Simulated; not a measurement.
# CoSe, r2SCAN: a self-consistent calculation at fixed positions

Program: an electronic-structure code (development build), plane waves with its own PAW datasets. The cell is a known structure type with other elements put in, at an estimated volume. It was generated, and needn't be a real material.

## Input

Lengths are in Å, energies in eV and positions fractional. Keys for the starting density, mixing and convergence are left out.

```yaml
crystal:
  lattice:
    - [0.0, 2.93853989, 2.93853989]
    - [2.93853989, 0.0, 2.93853989]
    - [2.93853989, 2.93853989, 0.0]
  atoms:
    - { symbol: Co, position: [0.0, 0.0, 0.0], spin: 3.0 }
    - { symbol: Se, position: [0.25, 0.25, 0.25] }
kpoints:
  mp_grid: { grid: [5, 5, 5], shift: [0.0, 0.0, 0.0] }
magnetization:
  spin_polarized: true
scf:
  occupations: { method: fermi_dirac, width: 0.0662 }
hamiltonian:
  pseudopotentials: { kind: paw }
  xc: r2scan
basis:
  ecutwfc: 500
```

## Result

- Free energy: -10609.9250 eV per cell, -5304.9625 eV per atom (its zero depends on the PAW datasets)
- Energy extrapolated to zero smearing: -10609.9235 eV per cell
- Valence electrons: 33
- k-points at the start of the run: 10
- Spin: collinear
- Total spin moment of the cell: about 3.0 μB

Electrons near each atom are the smooth valence density's integral over a sphere (radii in Å: Co 1.39, Se 1.40). The spheres may overlap, only waves up to 11 Å⁻¹ are summed, and the values aren't ionic charges. The spin moments are the program's own, from other spheres that don't overlap.

| Atom | Electrons | Spin moment, μB |
|---|---|---|
| Co 1 | 16.06 | 2.56 |
| Se 2 | 15.18 | 0.17 |

Long-wave Fourier components of the smooth valence density, as the integral over the cell of the density times exp(-iG·r), in electrons:

| h k l | d, Å | Re | Im |
|---|---|---|---|
| 0 0 1 | 3.393 | 13.1 | -11.8 |
| 0 1 0 | 3.393 | 13.1 | -11.8 |
| 1 0 0 | 3.393 | 13.1 | -11.8 |
| 1 1 1 | 3.393 | 13.1 | 11.8 |
| 0 1 1 | 2.938 | 1.60 | 0.00 |
| 1 0 1 | 2.938 | 1.60 | 0.00 |
| 1 1 0 | 2.938 | 1.60 | 0.00 |
| 0 1 -1 | 2.078 | 17.9 | 0.00 |
| 1 0 -1 | 2.078 | 17.9 | 0.00 |
| 1 1 2 | 2.078 | 17.9 | 0.00 |
| 1 2 1 | 2.078 | 17.9 | 0.00 |
| 1 -1 0 | 2.078 | 17.9 | 0.00 |
| 2 1 1 | 2.078 | 17.9 | 0.00 |
| 0 1 2 | 1.772 | 8.59 | 6.77 |

This state isn't known to be the ground state.
